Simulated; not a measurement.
# OsRb2Cl6, r2SCAN: a self-consistent calculation at fixed positions

Program: an electronic-structure code (development build), plane waves with its own PAW datasets. The cell is a known structure type with other elements put in, at an estimated volume. It was generated, and needn't be a real material.

## Input

Lengths are in Å, energies in eV and positions fractional. Keys for the starting density, mixing and convergence are left out.

```yaml
crystal:
  lattice:
    - [0.0, 5.11659838, 5.11659838]
    - [5.11659838, 0.0, 5.11659838]
    - [5.11659838, 5.11659838, 0.0]
  atoms:
    - { symbol: Os, position: [0.0, 0.0, 0.0], spin: 4.0 }
    - { symbol: Rb, position: [0.25, 0.25, 0.25] }
    - { symbol: Rb, position: [0.75, 0.75, 0.75] }
    - { symbol: Cl, position: [0.769554245, 0.230445755, 0.230445755] }
    - { symbol: Cl, position: [0.230445755, 0.769554245, 0.769554245] }
    - { symbol: Cl, position: [0.230445755, 0.769554245, 0.230445755] }
    - { symbol: Cl, position: [0.769554245, 0.230445755, 0.769554245] }
    - { symbol: Cl, position: [0.230445755, 0.230445755, 0.769554245] }
    - { symbol: Cl, position: [0.769554245, 0.769554245, 0.230445755] }
kpoints:
  mp_grid: { grid: [3, 3, 3], shift: [0.0, 0.0, 0.0] }
magnetization:
  spin_polarized: true
scf:
  occupations: { method: gaussian, width: 0.0803 }
hamiltonian:
  pseudopotentials: { kind: paw }
  xc: r2scan
basis:
  ecutwfc: 500
```

## Result

- Free energy: -24467.7727 eV per cell, -2718.6414 eV per atom (its zero depends on the PAW datasets)
- Energy extrapolated to zero smearing: -24467.7727 eV per cell
- Valence electrons: 76
- k-points at the start of the run: 14 (the crystal's symmetry wasn't imposed)
- Spin: collinear
- Total spin moment of the cell: about 2.0 μB

Electrons near each atom are the smooth valence density's integral over a sphere (radii in Å: Os 1.40, Rb 1.40, Cl 1.28). The spheres may overlap, only waves up to 11 Å⁻¹ are summed, and the values aren't ionic charges. The spin moments are the program's own, from other spheres that don't overlap.

| Atom | Electrons | Spin moment, μB |
|---|---|---|
| Os 1 | 14.75 | 1.24 |
| Rb 2 | 7.43 | 0.00 |
| Rb 3 | 7.43 | 0.00 |
| Cl 4 | 6.25 | 0.05 |
| Cl 5 | 6.25 | 0.05 |
| Cl 6 | 6.25 | 0.05 |
| Cl 7 | 6.25 | 0.05 |
| Cl 8 | 6.25 | 0.05 |
| Cl 9 | 6.25 | 0.05 |

Long-wave Fourier components of the smooth valence density, as its integral over the cell times exp(-iG·r), in electrons:

| h k l | d, Å | Re | Im |
|---|---|---|---|
| 0 0 1 | 5.908 | 17.8 | 0.00 |
| 0 1 0 | 5.908 | 17.8 | 0.00 |
| 1 0 0 | 5.908 | 17.8 | 0.00 |
| 1 1 1 | 5.908 | 17.8 | 0.00 |
| 0 1 1 | 5.117 | 11.1 | 0.00 |
| 1 0 1 | 5.117 | 11.1 | 0.00 |
| 1 1 0 | 5.117 | 11.1 | 0.00 |
| 0 1 -1 | 3.618 | 12.3 | 0.00 |
| 1 0 -1 | 3.618 | 12.4 | 0.00 |
| 1 1 2 | 3.618 | 12.4 | 0.00 |
| 1 2 1 | 3.618 | 12.3 | 0.00 |
| 1 -1 0 | 3.618 | 12.3 | 0.00 |
| 2 1 1 | 3.618 | 12.4 | 0.00 |
| 0 1 2 | 3.085 | 8.36 | 0.00 |

This state isn't known to be the ground state.
